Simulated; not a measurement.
# Ag3N2K6, PBE: a self-consistent calculation at fixed positions

Program: an electronic-structure code (development build), plane waves with its own PAW datasets. The system is an isolated atom, molecule or cluster in a periodic box.

## Input

Lengths are in Å, energies in eV and positions fractional. Keys for the starting density, mixing and convergence are left out.

```yaml
crystal:
  lattice:
    - [14.724566, 0.0, 0.0]
    - [0.0, 14.724566, 0.0]
    - [0.0, 0.0, 14.724566]
  atoms:
    - { symbol: Ag, position: [0.5, 0.5, 0.5] }
    - { symbol: Ag, position: [0.308762742, 0.5, 0.5] }
    - { symbol: "N", position: [0.405682305, 0.394624368, 0.49964162] }
    - { symbol: K, position: [0.405031838, 0.392022501, 0.322243356] }
    - { symbol: K, position: [0.282744068, 0.271035664, 0.498566479] }
    - { symbol: K, position: [0.526018675, 0.26973473, 0.498566479] }
    - { symbol: Ag, position: [0.5, 0.691237258, 0.5] }
    - { symbol: K, position: [0.405031838, 0.392022501, 0.680623687] }
    - { symbol: K, position: [0.728964336, 0.473981325, 0.501433521] }
    - { symbol: "N", position: [0.605375632, 0.596919563, 0.50035838] }
    - { symbol: K, position: [0.607977499, 0.596269096, 0.677756644] }
kpoints:
  mp_grid: { grid: [1, 1, 1], shift: [0.0, 0.0, 0.0] }
magnetization:
  spin_polarized: false
scf:
  occupations: { method: gaussian, width: 0.084 }
  lower_state_search: "off"
hamiltonian:
  pseudopotentials: { kind: paw }
  xc: pbe
total_charge: -1
basis:
  ecutwfc: 420
```

## Result

- Free energy: -32759.9474 eV per cell, -2978.1770 eV per atom (its zero depends on the PAW datasets)
- Energy extrapolated to zero smearing: -32759.9038 eV per cell
- Valence electrons: 122
- k-points at the start of the run: 1
- Spin: not polarised

Electrons near each atom are the smooth valence density's integral over a sphere (radii in Å: Ag 1.40, N 1.02, K 1.40). The spheres may overlap, only waves up to 11 Å⁻¹ are summed, and the values aren't ionic charges.

| Atom | Electrons |
|---|---|
| Ag 1 | 18.27 |
| Ag 2 | 18.03 |
| N 3 | 4.69 |
| K 4 | 7.86 |
| K 5 | 7.87 |
| K 6 | 7.86 |
| Ag 7 | 18.01 |
| K 8 | 7.85 |
| K 9 | 7.84 |
| N 10 | 4.58 |
| K 11 | 7.86 |

Long-wave Fourier components of the smooth valence density, as its integral over the cell times exp(-iG·r), in electrons:

| h k l | d, Å | Re | Im |
|---|---|---|---|
| 0 0 1 | 14.725 | -104 | 7.81 |
| 0 1 0 | 14.725 | -83.7 | -7.28 |
| 1 0 0 | 14.725 | -85.1 | -19.9 |
| 0 1 1 | 10.412 | 66.2 | -3.08 |
| 0 1 -1 | 10.412 | 74.8 | 9.79 |
| 1 0 1 | 10.412 | 66.5 | 11.4 |
| 1 0 -1 | 10.412 | 76.5 | 23.0 |
| 1 1 0 | 10.412 | 38.7 | 10.7 |
| 1 -1 0 | 10.412 | 74.3 | 14.2 |
| 1 1 1 | 8.501 | -26.9 | -3.65 |
| 1 1 -1 | 8.501 | -41.1 | -8.45 |
| 1 -1 1 | 8.501 | -58.4 | -8.46 |
| 1 -1 -1 | 8.501 | -59.7 | -22.6 |
| 0 0 2 | 7.362 | 71.8 | -5.79 |

This state isn't known to be the ground state.
